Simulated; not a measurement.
# B4Rh4Ca2, r2SCAN: a self-consistent calculation at fixed positions

Program: an electronic-structure code (development build), plane waves with its own PAW datasets. The cell is a known structure type with other elements put in, then strained and with its atoms displaced. It was generated, and needn't be a real material.

## Input

Lengths are in Å, energies in eV and positions fractional. Keys for the starting density, mixing and convergence are left out.

```yaml
crystal:
  lattice:
    - [0.008864, 4.68333, 2.942377]
    - [-0.015229, -4.610587, 2.827799]
    - [5.230819, -0.022412, -2.890897]
  atoms:
    - { symbol: B, position: [0.311492, 0.646655, 0.984245] }
    - { symbol: B, position: [0.662062, 0.314639, 0.993532] }
    - { symbol: B, position: [0.431429, 0.568253, 0.556585] }
    - { symbol: B, position: [0.145134, 0.948022, 0.560033] }
    - { symbol: Rh, position: [0.346484, 0.335422, 0.752266] }
    - { symbol: Rh, position: [0.650009, 0.642199, 0.263329] }
    - { symbol: Rh, position: [0.394276, 0.913954, 0.784572] }
    - { symbol: Rh, position: [0.114707, 0.592478, 0.253665] }
    - { symbol: Ca, position: [0.018008, 0.010312, 0.998835] }
    - { symbol: Ca, position: [0.722662, 0.218037, 0.421698] }
kpoints:
  mp_grid: { grid: [4, 4, 4], shift: [0.0, 0.0, 0.5] }
magnetization:
  spin_polarized: false
scf:
  occupations: { method: fermi_dirac }
  lower_state_search: "off"
hamiltonian:
  pseudopotentials: { kind: paw }
  xc: r2scan
basis:
  ecutwfc: 500
```

## Result

- Free energy: -29933.4528 eV per cell, -2993.3453 eV per atom (its zero depends on the PAW datasets)
- Energy extrapolated to zero smearing: -29933.4166 eV per cell
- Valence electrons: 100
- k-points at the start of the run: 32
- Spin: not polarised

Electrons near each atom are the smooth valence density's integral over a sphere (radii in Å: B 1.15, Rh 1.40, Ca 1.40). The spheres may overlap, only waves up to 11 Å⁻¹ are summed, and the values aren't ionic charges.

| Atom | Electrons |
|---|---|
| B 1 | 3.05 |
| B 2 | 3.56 |
| B 3 | 2.97 |
| B 4 | 4.08 |
| Rh 5 | 17.43 |
| Rh 6 | 16.59 |
| Rh 7 | 17.38 |
| Rh 8 | 16.66 |
| Ca 9 | 8.51 |
| Ca 10 | 8.53 |

Long-wave Fourier components of the smooth valence density, as the integral over the cell of the density times exp(-iG·r), in electrons:

| h k l | d, Å | Re | Im |
|---|---|---|---|
| 0 0 1 | 5.228 | 3.03 | -2.08 |
| 1 -1 0 | 4.646 | -0.04 | -1.92 |
| 1 0 0 | 4.480 | -12.7 | -13.9 |
| 1 0 -1 | 4.477 | -20.8 | 12.5 |
| 0 1 -1 | 4.405 | -11.7 | -19.2 |
| 0 1 0 | 4.390 | -8.46 | 7.02 |
| 1 -1 1 | 3.482 | 8.74 | 3.37 |
| 1 -1 -1 | 3.463 | 1.62 | -4.20 |
| 1 1 -1 | 2.884 | -0.59 | 0.96 |
| 1 0 1 | 2.852 | 23.1 | -21.0 |
| 1 0 -2 | 2.850 | 18.3 | 18.6 |
| 0 1 -2 | 2.836 | 15.5 | -15.0 |
| 0 1 1 | 2.823 | 19.9 | 21.2 |
| 2 -1 0 | 2.669 | -3.82 | 6.99 |

This state isn't known to be the ground state.
